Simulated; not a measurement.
# Se4Si2, a composed functional: a self-consistent calculation at fixed positions

Program: an electronic-structure code (development build), plane waves with its own PAW datasets. The cell is strained, with displaced atoms. It was generated, and needn't be a real material.

## Input

Lengths are in Å, energies in eV and positions fractional. Keys for the starting density, mixing and convergence are left out.

```yaml
crystal:
  lattice:
    - [-0.006876, 5.822375, -0.013703]
    - [6.117386, -0.007198, 0.010851]
    - [3.046474, 2.919198, -4.94721]
  atoms:
    - { symbol: Se, position: [0.190858, 0.096123, 0.023751] }
    - { symbol: Se, position: [0.775641, 0.85963, 0.017296] }
    - { symbol: Se, position: [0.303971, 0.589147, 0.017624] }
    - { symbol: Se, position: [0.708735, 0.38922, 0.983983] }
    - { symbol: Si, position: [0.250755, 0.242689, 0.492653] }
    - { symbol: Si, position: [0.741019, 0.770543, 0.486143] }
kpoints:
  mp_grid: { grid: [4, 4, 4], shift: [0.5, 0.5, 0.5] }
magnetization:
  spin_polarized: false
scf:
  occupations: { method: fermi_dirac, width: 0.0493 }
  lower_state_search: "off"
hamiltonian:
  pseudopotentials: { kind: paw }
  xc: { exchange: rpw86, correlation: pbe }
basis:
  ecutwfc: 420
```

## Result

- Free energy: -23301.9845 eV per cell, -3883.6641 eV per atom (its zero depends on the PAW datasets)
- Energy extrapolated to zero smearing: -23301.9646 eV per cell
- Valence electrons: 72
- k-points at the start of the run: 32
- Spin: not polarised

Electrons near each atom are the smooth valence density's integral over a sphere (radii in Å: Se 1.40, Si 1.40). The spheres may overlap, only waves up to 11 Å⁻¹ are summed, and the values aren't ionic charges.

| Atom | Electrons |
|---|---|
| Se 1 | 14.75 |
| Se 2 | 14.72 |
| Se 3 | 14.80 |
| Se 4 | 14.75 |
| Si 5 | 2.67 |
| Si 6 | 2.72 |

Long-wave Fourier components of the smooth valence density, as its integral over the cell times exp(-iG·r), in electrons:

| h k l | d, Å | Re | Im |
|---|---|---|---|
| 0 1 0 | 5.211 | -1.65 | 1.30 |
| 0 1 1 | 5.194 | -0.82 | -1.11 |
| 1 0 1 | 5.028 | -3.82 | 0.33 |
| 1 0 0 | 5.007 | -1.06 | 1.08 |
| 0 0 1 | 4.946 | 49.4 | -3.97 |
| 1 -1 0 | 4.222 | 17.3 | 0.41 |
| 1 1 1 | 4.213 | 13.7 | -0.72 |
| 1 -1 1 | 3.221 | 11.4 | -2.80 |
| 1 1 2 | 3.208 | 6.93 | 0.26 |
| 1 1 0 | 3.205 | 5.64 | -1.96 |
| 1 -1 -1 | 3.202 | 7.45 | 2.80 |
| 0 2 1 | 3.059 | 8.07 | 0.77 |
| 2 0 1 | 2.911 | -32.8 | 0.08 |
| 0 1 -1 | 2.907 | -3.16 | 2.86 |

This state isn't known to be the ground state.
